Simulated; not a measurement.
# Ba4Cl4Se4, a composed functional: a self-consistent calculation at fixed positions

Program: an electronic-structure code (development build), plane waves with its own PAW datasets. The cell is a known structure type with other elements put in, then strained and with its atoms displaced. It was generated, and needn't be a real material.

## Input

Lengths are in Å, energies in eV and positions fractional. Keys for the starting density, mixing and convergence are left out.

```yaml
crystal:
  lattice:
    - [8.031894, -0.210661, 0.048516]
    - [-0.270029, 10.340321, -0.04646]
    - [0.025203, -0.018829, 4.117456]
  atoms:
    - { symbol: Ba, position: [0.142616, 0.12409, 0.289673] }
    - { symbol: Ba, position: [0.865858, 0.860978, 0.735528] }
    - { symbol: Ba, position: [0.652529, 0.367073, 0.247572] }
    - { symbol: Ba, position: [0.345264, 0.649046, 0.786364] }
    - { symbol: Cl, position: [0.486244, 0.781647, 0.266457] }
    - { symbol: Cl, position: [0.483227, 0.207394, 0.772428] }
    - { symbol: Cl, position: [0.004541, 0.72286, 0.21856] }
    - { symbol: Cl, position: [0.014441, 0.290545, 0.728434] }
    - { symbol: Se, position: [0.771386, 0.048817, 0.209824] }
    - { symbol: Se, position: [0.212939, 0.947775, 0.80421] }
    - { symbol: Se, position: [0.284678, 0.485329, 0.234224] }
    - { symbol: Se, position: [0.700168, 0.543682, 0.707235] }
kpoints:
  mp_grid: { grid: [3, 2, 5], shift: [0.5, 0.5, 0.0] }
magnetization:
  spin_polarized: false
scf:
  occupations: { method: fermi_dirac, width: 0.1142 }
  lower_state_search: "off"
hamiltonian:
  pseudopotentials: { kind: paw }
  xc: { exchange: { rpw86: 0.24, pbe: 0.76 }, correlation: pbe }
basis:
  ecutwfc: 420
```

## Result

- Free energy: -50105.1707 eV per cell, -4175.4309 eV per atom (its zero depends on the PAW datasets)
- Energy extrapolated to zero smearing: -50104.8057 eV per cell
- Valence electrons: 132
- k-points at the start of the run: 15
- Spin: not polarised

Electrons near each atom are the smooth valence density's integral over a sphere (radii in Å: Ba 1.40, Cl 1.28, Se 1.40). The spheres may overlap, only waves up to 11 Å⁻¹ are summed, and the values aren't ionic charges.

| Atom | Electrons |
|---|---|
| Ba 1 | 7.52 |
| Ba 2 | 7.51 |
| Ba 3 | 7.51 |
| Ba 4 | 7.64 |
| Cl 5 | 6.27 |
| Cl 6 | 6.20 |
| Cl 7 | 6.25 |
| Cl 8 | 6.21 |
| Se 9 | 14.94 |
| Se 10 | 15.06 |
| Se 11 | 15.03 |
| Se 12 | 15.06 |

Long-wave Fourier components of the smooth valence density, as its integral over the cell times exp(-iG·r), in electrons:

| h k l | d, Å | Re | Im |
|---|---|---|---|
| 0 1 0 | 10.329 | 0.17 | 4.44 |
| 1 0 0 | 8.023 | -1.14 | -2.44 |
| 1 -1 0 | 6.503 | 14.7 | 0.11 |
| 1 1 0 | 6.182 | 23.5 | -0.06 |
| 0 2 0 | 5.165 | 24.1 | -3.95 |
| 1 -2 0 | 4.450 | -8.29 | -3.71 |
| 1 2 0 | 4.243 | 4.81 | 3.95 |
| 0 0 1 | 4.117 | 5.37 | -0.58 |
| 2 0 0 | 4.012 | -31.8 | -3.67 |
| 0 1 -1 | 3.836 | 15.7 | 0.63 |
| 0 1 1 | 3.813 | -1.39 | 1.63 |
| 2 -1 0 | 3.807 | 9.70 | 1.75 |
| 1 0 1 | 3.681 | 1.36 | -5.00 |
| 2 1 0 | 3.675 | -8.87 | -0.92 |

This state isn't known to be the ground state.
